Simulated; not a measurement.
# Rh4Sr2, a composed functional +U: a self-consistent calculation at fixed positions

Program: an electronic-structure code (development build), plane waves with its own PAW datasets. The cell is strained, with displaced atoms. It was generated, and needn't be a real material.

## Input

Lengths are in Å, energies in eV and positions fractional. Keys for the starting density, mixing and convergence are left out.

```yaml
crystal:
  lattice:
    - [-0.048437, 3.747742, 3.916467]
    - [3.881118, -0.045098, 3.913127]
    - [3.842521, 3.705805, -0.006501]
  atoms:
    - { symbol: Rh, position: [0.623662, 0.615795, 0.639501] }
    - { symbol: Rh, position: [0.135656, 0.619691, 0.620174] }
    - { symbol: Rh, position: [0.606938, 0.630049, 0.1367] }
    - { symbol: Rh, position: [0.622738, 0.104959, 0.62463] }
    - { symbol: Sr, position: [0.004569, 0.965612, 0.003058] }
    - { symbol: Sr, position: [0.223637, 0.259873, 0.265246] }
kpoints:
  mp_grid: { grid: [4, 4, 4], shift: [0.0, 0.5, 0.0] }
magnetization:
  spin_polarized: false
scf:
  occupations: { method: fermi_dirac }
  lower_state_search: "off"
hamiltonian:
  pseudopotentials: { kind: paw }
  xc: { exchange: r2scan, correlation: pbe }
  hubbard:
    projectors: all-electron-ortho-atomic
    sites: [{ species: Rh, l: d, u_eff: 3.81 }]
basis:
  ecutwfc: 500
```

## Result

- Free energy: -32761.1929 eV per cell, -5460.1988 eV per atom (its zero depends on the PAW datasets)
- Energy extrapolated to zero smearing: -32761.1339 eV per cell
- Valence electrons: 88
- k-points at the start of the run: 32
- Spin: not polarised

Electrons near each atom are the smooth valence density's integral over a sphere (radii in Å: Rh 1.40, Sr 1.40). The spheres may overlap, only waves up to 11 Å⁻¹ are summed, and the values aren't ionic charges.

| Atom | Electrons |
|---|---|
| Rh 1 | 16.37 |
| Rh 2 | 16.38 |
| Rh 3 | 16.38 |
| Rh 4 | 16.36 |
| Sr 5 | 8.17 |
| Sr 6 | 8.16 |

Eigenvalues of the Hubbard occupation matrices (for one spin):

- Rh 1 4d: 0.72 0.78 0.94 0.96 0.96
- Rh 2 4d: 0.73 0.78 0.93 0.95 0.96
- Rh 3 4d: 0.72 0.77 0.93 0.96 0.96
- Rh 4 4d: 0.76 0.78 0.92 0.95 0.95

Long-wave Fourier components of the smooth valence density, as its integral over the cell times exp(-iG·r), in electrons:

| h k l | d, Å | Re | Im |
|---|---|---|---|
| 1 0 0 | 4.481 | -13.6 | 10.7 |
| 0 1 0 | 4.476 | -12.7 | 14.9 |
| 0 0 1 | 4.415 | -13.5 | 12.5 |
| 1 1 1 | 4.405 | -11.1 | -13.2 |
| 1 1 0 | 3.918 | 0.47 | 0.48 |
| 0 1 1 | 3.885 | 0.06 | 1.99 |
| 1 0 1 | 3.749 | -0.87 | -0.68 |
| 1 0 -1 | 2.762 | 8.17 | 1.25 |
| 1 2 1 | 2.755 | 8.20 | -1.60 |
| 1 -1 0 | 2.729 | 7.78 | 2.99 |
| 0 1 -1 | 2.710 | 7.81 | 0.92 |
| 2 1 1 | 2.707 | 7.62 | 4.84 |
| 1 1 2 | 2.667 | 7.66 | 3.66 |
| 2 1 0 | 2.357 | 14.2 | 15.7 |

This state isn't known to be the ground state.
